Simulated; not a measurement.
# Se4Sb2Tl2, PBE: a self-consistent calculation at fixed positions

Program: an electronic-structure code (development build), plane waves with its own PAW datasets. The cell is disordered. It was generated, and needn't be a real material.

## Input

Lengths are in Å, energies in eV and positions fractional. Keys for the starting density, mixing and convergence are left out.

```yaml
crystal:
  lattice:
    - [6.465176, 0.080152, 0.406648]
    - [1.07908, 6.141152, 0.379604]
    - [0.242145, -0.098261, 5.873952]
  atoms:
    - { symbol: Se, position: [0.168122, 0.817992, 0.237763] }
    - { symbol: Se, position: [0.93431, 0.449731, 0.76596] }
    - { symbol: Se, position: [0.54865, 0.692049, 0.949443] }
    - { symbol: Se, position: [0.234501, 0.937904, 0.679152] }
    - { symbol: Sb, position: [0.98105, 0.311319, 0.293319] }
    - { symbol: Sb, position: [0.488859, 0.442011, 0.411273] }
    - { symbol: Tl, position: [0.812682, 0.019241, 0.962808] }
    - { symbol: Tl, position: [0.362962, 0.29795, 0.929129] }
kpoints:
  mp_grid: { grid: [3, 3, 3], shift: [0.5, 0.5, 0.5] }
magnetization:
  spin_polarized: false
scf:
  occupations: { method: fermi_dirac }
  lower_state_search: "off"
hamiltonian:
  pseudopotentials: { kind: paw }
  xc: pbe
basis:
  ecutwfc: 420
```

## Result

- Free energy: -57731.8337 eV per cell, -7216.4792 eV per atom (its zero depends on the PAW datasets)
- Energy extrapolated to zero smearing: -57731.7534 eV per cell
- Valence electrons: 120
- k-points at the start of the run: 14
- Spin: not polarised

Electrons near each atom are the smooth valence density's integral over a sphere (radii in Å: Se 1.40, Sb 1.40, Tl 1.40). The spheres may overlap, only waves up to 11 Å⁻¹ are summed, and the values aren't ionic charges.

| Atom | Electrons |
|---|---|
| Se 1 | 14.76 |
| Se 2 | 14.81 |
| Se 3 | 14.76 |
| Se 4 | 14.73 |
| Sb 5 | 12.87 |
| Sb 6 | 12.88 |
| Tl 7 | 11.25 |
| Tl 8 | 11.28 |

Long-wave Fourier components of the smooth valence density, as its integral over the cell times exp(-iG·r), in electrons:

| h k l | d, Å | Re | Im |
|---|---|---|---|
| 1 0 0 | 6.333 | 5.00 | -14.4 |
| 0 1 0 | 6.132 | -8.78 | -0.68 |
| 0 0 1 | 5.845 | 15.8 | 5.52 |
| 1 1 0 | 4.877 | 17.7 | -22.8 |
| 1 0 1 | 4.516 | -10.4 | 7.64 |
| 0 1 1 | 4.301 | 5.60 | 9.17 |
| 0 1 -1 | 4.163 | 6.31 | 4.72 |
| 1 0 -1 | 4.104 | -2.01 | 14.6 |
| 1 -1 0 | 4.048 | -0.23 | -2.43 |
| 1 1 1 | 3.943 | 1.65 | -14.4 |
| 1 1 -1 | 3.574 | -19.3 | 23.3 |
| 1 -1 1 | 3.392 | 13.7 | 14.9 |
| 1 -1 -1 | 3.268 | 3.20 | 19.3 |
| 2 0 0 | 3.167 | 11.8 | 5.86 |

This state isn't known to be the ground state.
